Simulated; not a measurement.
# SbLu4Na3, r2SCAN: a self-consistent calculation at fixed positions

Program: an electronic-structure code (development build), plane waves with its own PAW datasets. The cell is a known structure type with other elements put in, at an estimated volume. It was generated, and needn't be a real material.

## Input

Lengths are in Å, energies in eV and positions fractional. Keys for the starting density, mixing and convergence are left out.

```yaml
crystal:
  lattice:
    - [-3.71254, 3.71254, 3.71254]
    - [3.71254, -3.71254, 3.71254]
    - [3.71254, 3.71254, -3.71254]
  atoms:
    - { symbol: Sb, position: [0.0, 0.0, 0.0] }
    - { symbol: Lu, position: [0.3804, 0.3804, 0.3804] }
    - { symbol: Lu, position: [0.6196, 0.0, 0.0] }
    - { symbol: Lu, position: [0.0, 0.0, 0.6196] }
    - { symbol: Lu, position: [0.0, 0.6196, 0.0] }
    - { symbol: Na, position: [0.0, 0.5, 0.5] }
    - { symbol: Na, position: [0.5, 0.0, 0.5] }
    - { symbol: Na, position: [0.5, 0.5, 0.0] }
kpoints:
  mp_grid: { grid: [4, 4, 4], shift: [0.5, 0.5, 0.5] }
magnetization:
  spin_polarized: false
scf:
  occupations: { method: fermi_dirac, width: 0.0262 }
  lower_state_search: "off"
hamiltonian:
  pseudopotentials: { kind: paw }
  xc: r2scan
basis:
  ecutwfc: 500
```

## Result

- Free energy: -69931.8957 eV per cell, -8741.4870 eV per atom (its zero depends on the PAW datasets)
- Energy extrapolated to zero smearing: -69931.8804 eV per cell
- Valence electrons: 142
- k-points at the start of the run: 6
- Spin: not polarised

Electrons near each atom are the smooth valence density's integral over a sphere (radii in Å: Sb 1.40, Lu 1.40, Na 1.40). The spheres may overlap, only waves up to 11 Å⁻¹ are summed, and the values aren't ionic charges.

| Atom | Electrons |
|---|---|
| Sb 1 | 14.00 |
| Lu 2 | 22.97 |
| Lu 3 | 22.97 |
| Lu 4 | 22.97 |
| Lu 5 | 22.97 |
| Na 6 | 8.51 |
| Na 7 | 8.51 |
| Na 8 | 8.51 |

Long-wave Fourier components of the smooth valence density, as its integral over the cell times exp(-iG·r), in electrons:

| h k l | d, Å | Re | Im |
|---|---|---|---|
| 1 0 0 | 5.250 | 16.0 | 0.00 |
| 0 0 1 | 5.250 | 16.0 | 0.00 |
| 0 1 0 | 5.250 | 16.0 | 0.00 |
| 0 1 -1 | 5.250 | 16.0 | 0.00 |
| 1 0 -1 | 5.250 | 16.0 | 0.00 |
| 1 -1 0 | 5.250 | 16.0 | 0.00 |
| 1 1 -1 | 3.712 | -23.5 | 0.00 |
| 1 -1 1 | 3.712 | -23.5 | 0.00 |
| 1 -1 -1 | 3.712 | -23.5 | 0.00 |
| 1 0 1 | 3.031 | -4.37 | 40.7 |
| 1 1 0 | 3.031 | -4.37 | 40.7 |
| 1 1 -2 | 3.031 | -4.37 | 40.7 |
| 2 0 -1 | 3.031 | -4.37 | -40.7 |
| 0 1 1 | 3.031 | -4.37 | 40.7 |

This state isn't known to be the ground state.
